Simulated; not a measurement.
# TbB2Os2, HSE06: a self-consistent calculation at fixed positions

Program: an electronic-structure code (development build), plane waves with its own PAW datasets. The cell is a known structure type with other elements put in, at an estimated volume. It was generated, and needn't be a real material.

## Input

Lengths are in Å, energies in eV and positions fractional. Keys for the starting density, mixing and convergence are left out.

```yaml
crystal:
  lattice:
    - [0.0, 3.790414, 0.0]
    - [3.790414, 0.0, 0.0]
    - [1.895207, 1.895207, -4.448495]
  atoms:
    - { symbol: Tb, position: [0.0, 0.0, 0.0] }
    - { symbol: B, position: [0.3783, 0.3783, 0.2434] }
    - { symbol: B, position: [0.6217, 0.6217, 0.7566] }
    - { symbol: Os, position: [0.75, 0.25, 0.5] }
    - { symbol: Os, position: [0.25, 0.75, 0.5] }
kpoints:
  mp_grid: { grid: [5, 5, 4], shift: [0, 0, 0] }
magnetization:
  spin_polarized: false
scf:
  occupations: { method: cold, width: 0.02 }
hamiltonian:
  pseudopotentials: { kind: paw }
  xc: hse06
basis:
  ecutwfc: 420
```

## Result

- Free energy: -33023.7014 eV per cell, -6604.7403 eV per atom (its zero depends on the PAW datasets)
- Energy extrapolated to zero smearing: -33023.7014 eV per cell
- Valence electrons: 57
- k-points at the start of the run: 33
- Spin: not polarised

Electrons near each atom are the smooth valence density's integral over a sphere (radii in Å: Tb 1.40, B 1.15, Os 1.40). The spheres may overlap, only waves up to 11 Å⁻¹ are summed, and the values aren't ionic charges.

| Atom | Electrons |
|---|---|
| Tb 1 | 16.98 |
| B 2 | 3.07 |
| B 3 | 3.07 |
| Os 4 | 15.41 |
| Os 5 | 15.41 |

Long-wave Fourier components of the smooth valence density, as its integral over the cell times exp(-iG·r), in electrons:

| h k l | d, Å | Re | Im |
|---|---|---|---|
| 0 0 1 | 4.449 | -9.64 | 0.00 |
| 0 1 0 | 3.487 | 10.4 | 0.00 |
| 0 1 1 | 3.487 | 10.4 | 0.00 |
| 1 0 0 | 3.487 | 10.4 | 0.00 |
| 1 0 1 | 3.487 | 10.4 | 0.00 |
| 1 1 1 | 2.680 | -3.26 | 0.00 |
| 1 -1 0 | 2.680 | -3.25 | 0.00 |
| 0 1 2 | 2.336 | 10.2 | 0.00 |
| 0 1 -1 | 2.336 | 10.2 | 0.00 |
| 1 0 2 | 2.336 | 10.2 | 0.00 |
| 1 0 -1 | 2.336 | 10.2 | 0.00 |
| 1 1 0 | 2.296 | 21.9 | 0.00 |
| 1 1 2 | 2.296 | 21.9 | 0.00 |
| 1 -1 1 | 2.296 | 21.9 | 0.00 |

This state isn't known to be the ground state.
